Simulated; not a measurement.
# ZrBaF3, a composed functional: a self-consistent calculation at fixed positions

Program: an electronic-structure code (development build), plane waves with its own PAW datasets. The cell is a known structure type with other elements put in, at an estimated volume. It was generated, and needn't be a real material.

## Input

Lengths are in Å, energies in eV and positions fractional. Keys for the starting density, mixing and convergence are left out.

```yaml
crystal:
  lattice:
    - [4.38051, 0.0, 0.0]
    - [0.0, 4.38051, 0.0]
    - [0.0, 0.0, 4.38051]
  atoms:
    - { symbol: Zr, position: [0.0, 0.0, 0.0] }
    - { symbol: Ba, position: [0.5, 0.5, 0.5] }
    - { symbol: F, position: [0.5, 0.0, 0.0] }
    - { symbol: F, position: [0.0, 0.5, 0.0] }
    - { symbol: F, position: [0.0, 0.0, 0.5] }
kpoints:
  mp_grid: { grid: [4, 4, 4], shift: [0.5, 0.5, 0.5] }
magnetization:
  spin_polarized: false
scf:
  occupations: { method: fermi_dirac, width: 0.0451 }
  lower_state_search: "off"
hamiltonian:
  pseudopotentials: { kind: paw }
  xc: { exchange: r2scan, correlation: pbesol }
basis:
  ecutwfc: 500
```

## Result

- Free energy: -12614.4926 eV per cell, -2522.8985 eV per atom (its zero depends on the PAW datasets)
- Energy extrapolated to zero smearing: -12614.4681 eV per cell
- Valence electrons: 43
- k-points at the start of the run: 4
- Spin: not polarised

Electrons near each atom are the smooth valence density's integral over a sphere (radii in Å: Zr 1.40, Ba 1.40, F 0.96). The spheres may overlap, only waves up to 11 Å⁻¹ are summed, and the values aren't ionic charges.

| Atom | Electrons |
|---|---|
| Zr 1 | 10.31 |
| Ba 2 | 7.41 |
| F 3 | 6.78 |
| F 4 | 6.78 |
| F 5 | 6.78 |

Long-wave Fourier components of the smooth valence density, as its integral over the cell times exp(-iG·r), in electrons:

| h k l | d, Å | Re | Im |
|---|---|---|---|
| 0 0 1 | 4.380 | 8.87 | 0.00 |
| 0 1 0 | 4.380 | 8.87 | 0.00 |
| 1 0 0 | 4.380 | 8.87 | 0.00 |
| 0 1 1 | 3.098 | 4.25 | 0.00 |
| 0 1 -1 | 3.098 | 4.25 | 0.00 |
| 1 0 1 | 3.098 | 4.25 | 0.00 |
| 1 0 -1 | 3.098 | 4.25 | 0.00 |
| 1 1 0 | 3.098 | 4.25 | 0.00 |
| 1 -1 0 | 3.098 | 4.25 | 0.00 |
| 1 1 1 | 2.529 | -12.3 | 0.00 |
| 1 1 -1 | 2.529 | -12.3 | 0.00 |
| 1 -1 1 | 2.529 | -12.3 | 0.00 |
| 1 -1 -1 | 2.529 | -12.3 | 0.00 |
| 0 0 2 | 2.190 | 18.4 | 0.00 |

This state isn't known to be the ground state.
